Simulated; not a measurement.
# Ba2FeMoO6, r2SCAN +U: a self-consistent calculation at fixed positions

Program: an electronic-structure code (development build), plane waves with its own PAW datasets. The cell matches entry 1533033 of the Crystallography Open Database, at 1.050 times its volume per atom.

## Input

Lengths are in Å, energies in eV and positions fractional. Keys for the starting density, mixing and convergence are left out.

```yaml
crystal:
  lattice:
    - [0.0, 4.10029229, 4.10029229]
    - [4.10029229, 0.0, 4.10029229]
    - [4.10029229, 4.10029229, 0.0]
  atoms:
    - { symbol: Ba, position: [0.25, 0.25, 0.25] }
    - { symbol: Ba, position: [0.75, 0.75, 0.75] }
    - { symbol: Fe, position: [0.5, 0.5, 0.5], spin: 4.0 }
    - { symbol: Mo, position: [0.0, 0.0, 0.0], spin: 2.0 }
    - { symbol: O, position: [0.7568, 0.2432, 0.2432] }
    - { symbol: O, position: [0.2432, 0.7568, 0.2432] }
    - { symbol: O, position: [0.2432, 0.7568, 0.7568] }
    - { symbol: O, position: [0.7568, 0.2432, 0.7568] }
    - { symbol: O, position: [0.2432, 0.2432, 0.7568] }
    - { symbol: O, position: [0.7568, 0.7568, 0.2432] }
kpoints:
  mp_grid: { grid: [4, 4, 4], shift: [0.0, 0.0, 0.0] }
magnetization:
  spin_polarized: true
scf:
  occupations: { method: fermi_dirac }
hamiltonian:
  pseudopotentials: { kind: paw }
  xc: r2scan
  hubbard: { projectors: atomic, sites: [{ species: Fe, l: d, u_eff: 2.67 }] }
basis:
  ecutwfc: 500
```

## Result

- Free energy: -24802.7382 eV per cell, -2480.2738 eV per atom (its zero depends on the PAW datasets)
- Energy extrapolated to zero smearing: -24802.7184 eV per cell
- Valence electrons: 86
- k-points at the start of the run: 36 (the crystal's symmetry wasn't imposed)
- Spin: collinear
- Total spin moment of the cell: about 4.0 μB

Electrons near each atom are the smooth valence density's integral over a sphere (radii in Å: Ba 1.40, Fe 1.40, Mo 1.40, O 0.95). The spheres may overlap, only waves up to 11 Å⁻¹ are summed, and the values aren't ionic charges. The spin moments are the program's own, from other spheres that don't overlap.

| Atom | Electrons | Spin moment, μB |
|---|---|---|
| Ba 1 | 7.37 | 0.00 |
| Ba 2 | 7.37 | 0.00 |
| Fe 3 | 15.39 | 3.64 |
| Mo 4 | 13.11 | -0.11 |
| O 5 | 5.71 | 0.05 |
| O 6 | 5.71 | 0.05 |
| O 7 | 5.71 | 0.05 |
| O 8 | 5.71 | 0.05 |
| O 9 | 5.71 | 0.04 |
| O 10 | 5.71 | 0.04 |

Eigenvalues of the Hubbard occupation matrices (spin up; spin down):

- Fe 3 3d: 0.99 0.99 0.99 1.00 1.00; 0.08 0.09 0.19 0.21 0.79

Long-wave Fourier components of the smooth valence density, as its integral over the cell times exp(-iG·r), in electrons:

| h k l | d, Å | Re | Im |
|---|---|---|---|
| 0 0 1 | 4.735 | -1.70 | 0.00 |
| 0 1 0 | 4.735 | -1.68 | 0.00 |
| 1 0 0 | 4.735 | -1.68 | 0.00 |
| 1 1 1 | 4.735 | -1.70 | 0.00 |
| 0 1 1 | 4.100 | 22.3 | 0.00 |
| 1 0 1 | 4.100 | 22.3 | 0.00 |
| 1 1 0 | 4.100 | 22.2 | 0.00 |
| 0 1 -1 | 2.899 | 15.8 | 0.00 |
| 1 0 -1 | 2.899 | 15.8 | 0.00 |
| 1 1 2 | 2.899 | 15.9 | 0.00 |
| 1 -1 0 | 2.899 | 15.8 | 0.00 |
| 1 2 1 | 2.899 | 15.8 | 0.00 |
| 2 1 1 | 2.899 | 15.8 | 0.00 |
| 0 1 2 | 2.473 | -4.44 | 0.00 |

This state isn't known to be the ground state.
